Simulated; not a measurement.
# B6K2H5, PBE: a self-consistent calculation at fixed positions

Program: an electronic-structure code (development build), plane waves with its own PAW datasets. The cell is a crystal's, with a point defect. It was generated, and needn't be a real material.

## Input

Lengths are in Å, energies in eV and positions fractional. Keys for the starting density, mixing and convergence are left out.

```yaml
crystal:
  lattice:
    - [0.039406, 4.540963, 4.560571]
    - [4.47599, 0.148315, 4.451663]
    - [4.618866, 4.57493, 0.005439]
  atoms:
    - { symbol: B, position: [0.878315, 0.117349, 0.161381] }
    - { symbol: B, position: [0.119735, 0.887214, 0.132341] }
    - { symbol: B, position: [0.144512, 0.879465, 0.87461] }
    - { symbol: B, position: [0.840173, 0.141183, 0.87744] }
    - { symbol: B, position: [0.140457, 0.102504, 0.86068] }
    - { symbol: B, position: [0.894973, 0.844833, 0.130815] }
    - { symbol: K, position: [0.279214, 0.244059, 0.243131] }
    - { symbol: K, position: [0.74243, 0.767035, 0.732551] }
    - { symbol: H, position: [0.743799, 0.25339, 0.256645] }
    - { symbol: H, position: [0.262069, 0.735946, 0.263131] }
    - { symbol: H, position: [0.764028, 0.245223, 0.760113] }
    - { symbol: H, position: [0.247191, 0.269292, 0.74389] }
    - { symbol: H, position: [0.748733, 0.749208, 0.240246] }
kpoints:
  mp_grid: { grid: [4, 4, 4], shift: [0.5, 0.0, 0.0] }
magnetization:
  spin_polarized: false
scf:
  occupations: { method: fermi_dirac, width: 0.0415 }
  lower_state_search: "off"
hamiltonian:
  pseudopotentials: { kind: paw }
  xc: pbe
basis:
  ecutwfc: 420
```

## Result

- Free energy: -4086.5258 eV per cell, -314.3481 eV per atom (its zero depends on the PAW datasets)
- Energy extrapolated to zero smearing: -4086.5074 eV per cell
- Valence electrons: 41
- k-points at the start of the run: 32
- Spin: not polarised

Electrons near each atom are the smooth valence density's integral over a sphere (radii in Å: B 1.15, K 1.40, H 0.66). The spheres may overlap, only waves up to 11 Å⁻¹ are summed, and the values aren't ionic charges.

| Atom | Electrons |
|---|---|
| B 1 | 3.79 |
| B 2 | 4.24 |
| B 3 | 3.81 |
| B 4 | 3.76 |
| B 5 | 4.10 |
| B 6 | 3.87 |
| K 7 | 7.81 |
| K 8 | 7.81 |
| H 9 | 0.89 |
| H 10 | 0.76 |
| H 11 | 1.09 |
| H 12 | 0.75 |
| H 13 | 0.85 |

Long-wave Fourier components of the smooth valence density, as its integral over the cell times exp(-iG·r), in electrons:

| h k l | d, Å | Re | Im |
|---|---|---|---|
| 1 1 1 | 5.275 | 10.8 | -1.16 |
| 0 0 1 | 5.266 | 8.94 | -1.25 |
| 1 0 0 | 5.214 | 7.97 | 0.73 |
| 0 1 0 | 5.048 | 10.7 | -0.60 |
| 0 1 1 | 4.524 | -2.26 | -0.22 |
| 1 1 0 | 4.501 | -3.59 | 1.30 |
| 1 0 1 | 4.480 | -3.99 | -0.95 |
| 1 1 2 | 3.250 | 12.3 | 1.41 |
| 1 0 -1 | 3.229 | 12.3 | -0.98 |
| 2 1 1 | 3.218 | 10.9 | -1.68 |
| 1 2 1 | 3.154 | 13.1 | -0.92 |
| 0 1 -1 | 3.135 | 10.8 | -0.84 |
| 1 -1 0 | 3.120 | 12.1 | -1.06 |
| 0 1 2 | 2.767 | 1.38 | 1.25 |

This state isn't known to be the ground state.
